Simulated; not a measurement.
# Tl2Ti2P2S10, PBE +U: a self-consistent calculation at fixed positions

Program: an electronic-structure code (development build), plane waves with its own PAW datasets. The cell is strained, with displaced atoms. It was generated, and needn't be a real material.

## Input

Lengths are in Å, energies in eV and positions fractional. Keys for the starting density, mixing and convergence are left out.

```yaml
crystal:
  lattice:
    - [6.29923, -0.013599, 0.042534]
    - [-0.254679, 7.049254, 0.008135]
    - [-1.146223, -2.552279, 8.548177]
  atoms:
    - { symbol: Tl, position: [0.299589, 0.336724, 0.573124] }
    - { symbol: Tl, position: [0.745824, 0.697341, 0.441631] }
    - { symbol: Ti, position: [0.490949, 0.285939, 0.988167], spin: 1.0 }
    - { symbol: Ti, position: [0.528521, 0.732707, 0.98186], spin: 1.0 }
    - { symbol: P, position: [0.711594, 0.096596, 0.252131] }
    - { symbol: P, position: [0.264266, 0.877156, 0.736107] }
    - { symbol: S, position: [0.380005, 0.051162, 0.179279] }
    - { symbol: S, position: [0.579969, 0.94298, 0.818896] }
    - { symbol: S, position: [0.316402, 0.527635, 0.120136] }
    - { symbol: S, position: [0.675941, 0.463582, 0.872699] }
    - { symbol: S, position: [0.86891, 0.311152, 0.179685] }
    - { symbol: S, position: [0.166579, 0.663482, 0.810531] }
    - { symbol: S, position: [0.203575, 0.212244, 0.84133] }
    - { symbol: S, position: [0.854881, 0.841775, 0.175425] }
    - { symbol: S, position: [0.799347, 0.199576, 0.510259] }
    - { symbol: S, position: [0.223449, 0.854083, 0.4977] }
kpoints:
  mp_grid: { grid: [3, 3, 2], shift: [0.5, 0.0, 0.5] }
magnetization:
  spin_polarized: true
scf:
  occupations: { method: cold, width: 0.2825 }
  lower_state_search: "off"
hamiltonian:
  pseudopotentials: { kind: paw }
  xc: pbe
  hubbard:
    projectors: all-electron-ortho-atomic
    sites: [{ species: Ti, l: d, u_eff: 2.87 }]
basis:
  ecutwfc: 420
```

## Result

- Free energy: -38422.6761 eV per cell, -2401.4173 eV per atom (its zero depends on the PAW datasets)
- Energy extrapolated to zero smearing: -38422.6761 eV per cell
- Valence electrons: 120
- k-points at the start of the run: 9
- Spin: collinear, with every site's spin moment under 0.01 μB

Electrons near each atom are the smooth valence density's integral over a sphere (radii in Å: Tl 1.40, Ti 1.40, P 1.39, S 1.32). The spheres may overlap, only waves up to 11 Å⁻¹ are summed, and the values aren't ionic charges.

| Atom | Electrons |
|---|---|
| Tl 1 | 11.17 |
| Tl 2 | 11.14 |
| Ti 3 | 11.48 |
| Ti 4 | 11.02 |
| P 5 | 5.36 |
| P 6 | 5.53 |
| S 7 | 5.36 |
| S 8 | 5.59 |
| S 9 | 5.33 |
| S 10 | 5.51 |
| S 11 | 5.37 |
| S 12 | 5.58 |
| S 13 | 5.51 |
| S 14 | 5.47 |
| S 15 | 5.22 |
| S 16 | 5.31 |

Long-wave Fourier components of the smooth valence density, as its integral over the cell times exp(-iG·r), in electrons:

| h k l | d, Å | Re | Im |
|---|---|---|---|
| 0 0 1 | 8.559 | 11.0 | 3.30 |
| 0 1 0 | 6.757 | -3.16 | -0.39 |
| 0 1 -1 | 6.237 | -3.89 | 2.33 |
| 1 0 0 | 6.236 | -24.9 | -1.03 |
| 1 0 -1 | 5.403 | -37.8 | 4.85 |
| 1 -1 0 | 4.765 | 10.4 | -0.29 |
| 1 0 1 | 4.742 | -3.16 | -5.89 |
| 0 1 1 | 4.693 | -1.14 | -5.13 |
| 1 1 -1 | 4.478 | 3.74 | -1.11 |
| 1 1 0 | 4.420 | -7.18 | 2.97 |
| 1 -1 1 | 4.345 | -2.79 | 1.77 |
| 0 0 2 | 4.280 | 18.4 | 1.36 |
| 0 1 -2 | 4.196 | -0.41 | 0.53 |
| 1 -1 -1 | 4.002 | -5.79 | 1.68 |

This state isn't known to be the ground state.
